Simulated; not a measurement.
# K4Ag2Sb2, a composed functional: a self-consistent calculation at fixed positions

Program: an electronic-structure code (development build), plane waves with its own PAW datasets. The cell is strained, with displaced atoms. It was generated, and needn't be a real material.

## Input

Lengths are in Å, energies in eV and positions fractional. Keys for the starting density, mixing and convergence are left out.

```yaml
crystal:
  lattice:
    - [5.20523, 3.990953, 0.18802]
    - [5.284312, -4.090545, 0.059233]
    - [-0.148731, -0.097562, -6.328795]
  atoms:
    - { symbol: K, position: [0.653114, 0.948998, 0.77435] }
    - { symbol: K, position: [0.316788, 0.98696, 0.272192] }
    - { symbol: K, position: [0.976214, 0.73852, 0.251175] }
    - { symbol: K, position: [0.03385, 0.319463, 0.739982] }
    - { symbol: Ag, position: [0.525824, 0.493023, 0.001411] }
    - { symbol: Ag, position: [0.482714, 0.499083, 0.451894] }
    - { symbol: Sb, position: [0.18405, 0.76526, 0.753582] }
    - { symbol: Sb, position: [0.742163, 0.236592, 0.248795] }
kpoints:
  mp_grid: { grid: [3, 3, 3], shift: [0.0, 0.0, 0.5] }
magnetization:
  spin_polarized: false
scf:
  occupations: { method: gaussian, width: 0.0476 }
  lower_state_search: "off"
hamiltonian:
  pseudopotentials: { kind: paw }
  xc: { exchange: r2scan, correlation: pbesol }
basis:
  ecutwfc: 500
```

## Result

- Free energy: -34428.1635 eV per cell, -4303.5204 eV per atom (its zero depends on the PAW datasets)
- Energy extrapolated to zero smearing: -34428.1635 eV per cell
- Valence electrons: 104
- k-points at the start of the run: 14
- Spin: not polarised

Electrons near each atom are the smooth valence density's integral over a sphere (radii in Å: K 1.40, Ag 1.40, Sb 1.40). The spheres may overlap, only waves up to 11 Å⁻¹ are summed, and the values aren't ionic charges.

| Atom | Electrons |
|---|---|
| K 1 | 7.84 |
| K 2 | 7.85 |
| K 3 | 7.86 |
| K 4 | 7.84 |
| Ag 5 | 18.13 |
| Ag 6 | 18.09 |
| Sb 7 | 13.16 |
| Sb 8 | 13.32 |

Long-wave Fourier components of the smooth valence density, as the integral over the cell of the density times exp(-iG·r), in electrons:

| h k l | d, Å | Re | Im |
|---|---|---|---|
| 0 1 0 | 6.461 | -21.1 | 2.88 |
| 1 0 0 | 6.335 | -21.8 | 0.79 |
| 0 0 1 | 6.321 | 0.75 | -5.22 |
| 1 1 0 | 5.240 | 43.3 | 4.34 |
| 1 0 -1 | 4.600 | -14.4 | -3.23 |
| 0 1 -1 | 4.527 | 12.0 | -2.18 |
| 0 1 1 | 4.510 | -12.8 | 2.46 |
| 1 0 1 | 4.359 | 11.7 | 14.5 |
| 1 1 -1 | 4.131 | 0.67 | 8.76 |
| 1 -1 0 | 4.039 | 3.05 | -6.18 |
| 1 1 1 | 3.943 | 0.79 | -11.8 |
| 1 -1 -1 | 3.454 | 16.0 | 0.48 |
| 1 -1 1 | 3.355 | -15.0 | -6.55 |
| 0 2 0 | 3.231 | 8.91 | 8.90 |

This state isn't known to be the ground state.
